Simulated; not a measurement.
# Ba2CoWO6, PBE: a self-consistent calculation at fixed positions

Program: an electronic-structure code (development build), plane waves with its own PAW datasets. The cell is a known structure type with other elements put in, at an estimated volume. It was generated, and needn't be a real material.

## Input

Lengths are in Å, energies in eV and positions fractional. Keys for the starting density, mixing and convergence are left out.

```yaml
crystal:
  lattice:
    - [0.0, 3.956558, 3.956558]
    - [3.956558, 0.0, 3.956558]
    - [3.956558, 3.956558, 0.0]
  atoms:
    - { symbol: Ba, position: [0.25, 0.25, 0.25] }
    - { symbol: Ba, position: [0.75, 0.75, 0.75] }
    - { symbol: Co, position: [0.0, 0.0, 0.0] }
    - { symbol: W, position: [0.5, 0.5, 0.5] }
    - { symbol: O, position: [0.73797, 0.26203, 0.26203] }
    - { symbol: O, position: [0.26203, 0.73797, 0.26203] }
    - { symbol: O, position: [0.26203, 0.73797, 0.73797] }
    - { symbol: O, position: [0.73797, 0.26203, 0.73797] }
    - { symbol: O, position: [0.26203, 0.26203, 0.73797] }
    - { symbol: O, position: [0.73797, 0.73797, 0.26203] }
kpoints:
  mp_grid: { grid: [4, 4, 4], shift: [0.0, 0.0, 0.0] }
magnetization:
  spin_polarized: false
scf:
  occupations: { method: fermi_dirac, width: 0.0248 }
  lower_state_search: "off"
hamiltonian:
  pseudopotentials: { kind: paw }
  xc: pbe
basis:
  ecutwfc: 420
```

## Result

- Free energy: -30821.6306 eV per cell, -3082.1631 eV per atom (its zero depends on the PAW datasets)
- Energy extrapolated to zero smearing: -30821.6269 eV per cell
- Valence electrons: 87
- k-points at the start of the run: 8
- Spin: not polarised

Electrons near each atom are the smooth valence density's integral over a sphere (radii in Å: Ba 1.40, Co 1.39, W 1.40, O 0.95). The spheres may overlap, only waves up to 11 Å⁻¹ are summed, and the values aren't ionic charges.

| Atom | Electrons |
|---|---|
| Ba 1 | 7.46 |
| Ba 2 | 7.46 |
| Co 3 | 16.72 |
| W 4 | 14.00 |
| O 5 | 5.78 |
| O 6 | 5.78 |
| O 7 | 5.78 |
| O 8 | 5.78 |
| O 9 | 5.78 |
| O 10 | 5.78 |

Long-wave Fourier components of the smooth valence density, as its integral over the cell times exp(-iG·r), in electrons:

| h k l | d, Å | Re | Im |
|---|---|---|---|
| 0 0 1 | 4.569 | 2.12 | 0.00 |
| 0 1 0 | 4.569 | 2.12 | 0.00 |
| 1 0 0 | 4.569 | 2.12 | 0.00 |
| 1 1 1 | 4.569 | 2.12 | 0.00 |
| 0 1 1 | 3.957 | 23.1 | 0.00 |
| 1 0 1 | 3.957 | 23.1 | 0.00 |
| 1 1 0 | 3.957 | 23.1 | 0.00 |
| 1 2 1 | 2.798 | 16.2 | 0.00 |
| 2 1 1 | 2.798 | 16.2 | 0.00 |
| 0 1 -1 | 2.798 | 16.2 | 0.00 |
| 1 0 -1 | 2.798 | 16.2 | 0.00 |
| 1 1 2 | 2.798 | 16.2 | 0.00 |
| 1 -1 0 | 2.798 | 16.2 | 0.00 |
| 1 1 -1 | 2.386 | 6.22 | 0.00 |

This state isn't known to be the ground state.
